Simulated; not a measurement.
# NAgO2Se, r2SCAN: a self-consistent calculation at fixed positions

Program: an electronic-structure code (development build), plane waves with its own PAW datasets. The cell is a crystal's, with a point defect. It was generated, and needn't be a real material.

## Input

Lengths are in Å, energies in eV and positions fractional. Keys for the starting density, mixing and convergence are left out.

```yaml
crystal:
  lattice:
    - [-2.125936, 3.651137, 3.026387]
    - [4.254461, -0.000206, 0.002008]
    - [2.125575, 3.685483, -3.067548]
  atoms:
    - { symbol: "N", position: [0.448875, 0.444955, 0.553024] }
    - { symbol: Ag, position: [0.991556, 0.007356, 0.00416] }
    - { symbol: O, position: [0.736794, 0.582813, 0.582346] }
    - { symbol: O, position: [0.400563, 0.581924, 0.241812] }
    - { symbol: Se, position: [0.604856, 0.191094, 0.324138] }
kpoints:
  mp_grid: { grid: [4, 5, 4], shift: [0.5, 0.5, 0.0] }
magnetization:
  spin_polarized: false
scf:
  occupations: { method: fermi_dirac }
  lower_state_search: "off"
hamiltonian:
  pseudopotentials: { kind: paw }
  xc: r2scan
basis:
  ecutwfc: 500
```

## Result

- Free energy: -14594.2513 eV per cell, -2918.8503 eV per atom (its zero depends on the PAW datasets)
- Energy extrapolated to zero smearing: -14594.1905 eV per cell
- Valence electrons: 52
- k-points at the start of the run: 40
- Spin: not polarised

Electrons near each atom are the smooth valence density's integral over a sphere (radii in Å: N 1.02, Ag 1.40, O 0.95, Se 1.40). The spheres may overlap, only waves up to 11 Å⁻¹ are summed, and the values aren't ionic charges.

| Atom | Electrons |
|---|---|
| N 1 | 4.95 |
| Ag 2 | 17.70 |
| O 3 | 5.67 |
| O 4 | 5.50 |
| Se 5 | 14.70 |

Long-wave Fourier components of the smooth valence density, as its integral over the cell times exp(-iG·r), in electrons:

| h k l | d, Å | Re | Im |
|---|---|---|---|
| 0 0 1 | 4.715 | 1.66 | -13.6 |
| 1 0 0 | 4.663 | -3.28 | 9.80 |
| 1 -1 0 | 3.680 | 12.2 | -4.57 |
| 0 1 1 | 3.680 | 10.4 | 0.31 |
| 1 0 1 | 3.668 | 23.5 | 4.88 |
| 0 1 0 | 3.490 | 6.67 | -8.13 |
| 1 -1 -1 | 3.487 | 12.0 | -1.46 |
| 1 0 -1 | 3.048 | 17.9 | -14.7 |
| 1 -1 1 | 2.537 | 11.2 | 13.8 |
| 0 1 2 | 2.535 | 17.2 | 10.2 |
| 1 1 1 | 2.520 | 19.2 | -9.16 |
| 2 -1 0 | 2.519 | 21.7 | -1.59 |
| 0 0 2 | 2.357 | 5.02 | 1.53 |
| 0 1 -1 | 2.355 | 19.7 | 5.09 |

This state isn't known to be the ground state.
